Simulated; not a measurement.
# Hg4Sr2, PBE: a self-consistent calculation at fixed positions

Program: an electronic-structure code (development build), plane waves with its own PAW datasets. The cell is a crystal's, with a point defect. It was generated, and needn't be a real material.

## Input

Lengths are in Å, energies in eV and positions fractional. Keys for the starting density, mixing and convergence are left out.

```yaml
crystal:
  lattice:
    - [-2.330218, 3.745285, 4.173288]
    - [4.871066, 0.020711, 0.103852]
    - [2.362527, 3.721638, -4.132988]
  atoms:
    - { symbol: Hg, position: [0.206997, 0.158529, 0.90264] }
    - { symbol: Hg, position: [0.604823, 0.16206, 0.276922] }
    - { symbol: Sr, position: [0.783726, 0.852802, 0.096359] }
    - { symbol: Hg, position: [0.405279, 0.827903, 0.730993] }
    - { symbol: Hg, position: [0.795852, 0.548261, 0.700367] }
    - { symbol: Sr, position: [0.205089, 0.465629, 0.299837] }
kpoints:
  mp_grid: { grid: [3, 4, 3], shift: [0.0, 0.0, 0.5] }
magnetization:
  spin_polarized: false
scf:
  occupations: { method: fermi_dirac }
  lower_state_search: "off"
hamiltonian:
  pseudopotentials: { kind: paw }
  xc: pbe
basis:
  ecutwfc: 420
```

## Result

- Free energy: -62342.3628 eV per cell, -10390.3938 eV per atom (its zero depends on the PAW datasets)
- Energy extrapolated to zero smearing: -62342.3014 eV per cell
- Valence electrons: 100
- k-points at the start of the run: 19
- Spin: not polarised

Electrons near each atom are the smooth valence density's integral over a sphere (radii in Å: Hg 1.40, Sr 1.40). The spheres may overlap, only waves up to 11 Å⁻¹ are summed, and the values aren't ionic charges.

| Atom | Electrons |
|---|---|
| Hg 1 | 18.73 |
| Hg 2 | 18.74 |
| Sr 3 | 8.32 |
| Hg 4 | 18.69 |
| Hg 5 | 18.55 |
| Sr 6 | 8.07 |

Long-wave Fourier components of the smooth valence density, as its integral over the cell times exp(-iG·r), in electrons:

| h k l | d, Å | Re | Im |
|---|---|---|---|
| 1 0 0 | 5.611 | -14.7 | 1.04 |
| 0 0 1 | 5.553 | 7.83 | 15.0 |
| 0 1 0 | 4.292 | 6.78 | -4.20 |
| 1 0 -1 | 4.202 | -3.95 | -13.9 |
| 1 -1 -1 | 4.137 | 8.58 | -5.27 |
| 0 1 1 | 4.093 | -7.64 | -13.1 |
| 1 -1 0 | 4.062 | -7.79 | -9.32 |
| 1 0 1 | 3.733 | 15.5 | -6.60 |
| 1 1 0 | 2.995 | -17.7 | -12.3 |
| 0 1 -1 | 2.965 | 28.7 | -0.48 |
| 2 -1 -1 | 2.878 | -18.3 | -13.5 |
| 1 -1 -2 | 2.873 | 28.2 | -1.36 |
| 1 1 1 | 2.834 | 36.8 | -10.6 |
| 2 0 0 | 2.805 | -20.1 | -0.63 |

This state isn't known to be the ground state.
